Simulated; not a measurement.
# ScZn3B2, a composed functional: a self-consistent calculation at fixed positions

Program: an electronic-structure code (development build), plane waves with its own PAW datasets. The cell is a known structure type with other elements put in, at an estimated volume, with no exact symmetry. It was generated, and needn't be a real material.

## Input

Lengths are in Å, energies in eV and positions fractional. Keys for the starting density, mixing and convergence are left out.

```yaml
crystal:
  lattice:
    - [5.4434405, 0.04470296, -0.00684344]
    - [-2.68300693, 4.78005408, -0.0249787]
    - [-0.00384736, -0.01843578, 3.04427497]
  atoms:
    - { symbol: Sc, position: [0.986137, 0.974842, 0.991748] }
    - { symbol: Zn, position: [0.491878, 0.98202, 0.483148] }
    - { symbol: Zn, position: [0.502697, 0.496607, 0.492799] }
    - { symbol: Zn, position: [0.014547, 0.494348, 0.477879] }
    - { symbol: B, position: [0.334893, 0.657994, 0.018862] }
    - { symbol: B, position: [0.681513, 0.345412, 0.011793] }
kpoints:
  mp_grid: { grid: [4, 4, 6], shift: [0.0, 0.5, 0.0] }
magnetization:
  spin_polarized: false
scf:
  occupations: { method: fermi_dirac, width: 0.0366 }
  lower_state_search: "off"
hamiltonian:
  pseudopotentials: { kind: paw }
  xc: { exchange: { b88: 0.67, rpbe: 0.33 }, correlation: lyp }
basis:
  ecutwfc: 420
```

## Result

- Free energy: -12433.1264 eV per cell, -2072.1877 eV per atom (its zero depends on the PAW datasets)
- Energy extrapolated to zero smearing: -12433.1194 eV per cell
- Valence electrons: 53
- k-points at the start of the run: 48
- Spin: not polarised

Electrons near each atom are the smooth valence density's integral over a sphere (radii in Å: Sc 1.40, Zn 1.40, B 1.15). The spheres may overlap, only waves up to 11 Å⁻¹ are summed, and the values aren't ionic charges.

| Atom | Electrons |
|---|---|
| Sc 1 | 9.53 |
| Zn 2 | 11.64 |
| Zn 3 | 11.78 |
| Zn 4 | 11.77 |
| B 5 | 2.86 |
| B 6 | 2.74 |

Long-wave Fourier components of the smooth valence density, as its integral over the cell times exp(-iG·r), in electrons:

| h k l | d, Å | Re | Im |
|---|---|---|---|
| 0 1 0 | 4.802 | -4.35 | 1.97 |
| 1 0 0 | 4.769 | -3.84 | -0.43 |
| 1 -1 0 | 4.703 | -3.78 | 1.02 |
| 0 0 1 | 3.044 | -16.2 | -2.46 |
| 1 1 0 | 2.779 | 0.25 | 0.47 |
| 1 -2 0 | 2.740 | 0.11 | -0.83 |
| 2 -1 0 | 2.721 | 0.38 | 1.97 |
| 0 1 -1 | 2.585 | 11.8 | -0.55 |
| 1 0 -1 | 2.575 | 12.3 | 1.00 |
| 1 -1 1 | 2.560 | 12.1 | 0.43 |
| 0 1 1 | 2.557 | 11.8 | 1.45 |
| 1 0 1 | 2.557 | 11.9 | 1.95 |
| 1 -1 -1 | 2.551 | 11.6 | -3.37 |
| 0 2 0 | 2.401 | 26.0 | 4.10 |

This state isn't known to be the ground state.
